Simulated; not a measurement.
# N2Ga2, r2SCAN: a self-consistent calculation at fixed positions

Program: an electronic-structure code (development build), plane waves with its own PAW datasets. The cell is a known structure type with other elements put in, at an estimated volume. It was generated, and needn't be a real material.

## Input

Lengths are in Å, energies in eV and positions fractional. Keys for the starting density, mixing and convergence are left out.

```yaml
crystal:
  lattice:
    - [1.697037, 2.93935, 0.0]
    - [-1.697037, 2.93935, 0.0]
    - [0.0, 0.0, 5.206381]
  atoms:
    - { symbol: "N", position: [0.0, 0.0, 0.0] }
    - { symbol: "N", position: [0.0, 0.0, 0.5] }
    - { symbol: Ga, position: [0.33333, 0.33334, 0.25] }
    - { symbol: Ga, position: [0.66666, 0.66667, 0.75] }
kpoints:
  mp_grid: { grid: [6, 6, 4], shift: [0.0, 0.0, 0.0] }
magnetization:
  spin_polarized: false
scf:
  occupations: { method: fermi_dirac, width: 0.1299 }
  lower_state_search: "off"
hamiltonian:
  pseudopotentials: { kind: paw }
  xc: r2scan
basis:
  ecutwfc: 500
```

## Result

- Free energy: -8347.2364 eV per cell, -2086.8091 eV per atom (its zero depends on the PAW datasets)
- Energy extrapolated to zero smearing: -8347.2173 eV per cell
- Valence electrons: 36
- k-points at the start of the run: 21
- Spin: not polarised

Electrons near each atom are the smooth valence density's integral over a sphere (radii in Å: N 1.02, Ga 1.40). The spheres may overlap, only waves up to 11 Å⁻¹ are summed, and the values aren't ionic charges.

| Atom | Electrons |
|---|---|
| N 1 | 4.60 |
| N 2 | 4.60 |
| Ga 3 | 11.71 |
| Ga 4 | 11.71 |

Long-wave Fourier components of the smooth valence density, as its integral over the cell times exp(-iG·r), in electrons:

| h k l | d, Å | Re | Im |
|---|---|---|---|
| 0 1 0 | 2.939 | -2.19 | 0.00 |
| 1 0 0 | 2.939 | -2.19 | 0.00 |
| 1 1 0 | 2.939 | -2.19 | 0.00 |
| 0 0 2 | 2.603 | -10.6 | 0.00 |
| 0 1 1 | 2.560 | -14.3 | 0.00 |
| 0 1 -1 | 2.560 | 14.3 | 0.00 |
| 1 0 1 | 2.560 | -14.3 | 0.00 |
| 1 0 -1 | 2.560 | 14.3 | 0.00 |
| 1 1 1 | 2.560 | 14.3 | 0.00 |
| 1 1 -1 | 2.560 | -14.3 | 0.00 |
| 0 1 2 | 1.949 | 10.6 | 0.00 |
| 0 1 -2 | 1.949 | 10.6 | 0.00 |
| 1 0 2 | 1.949 | 10.6 | 0.00 |
| 1 0 -2 | 1.949 | 10.6 | 0.00 |

This state isn't known to be the ground state.
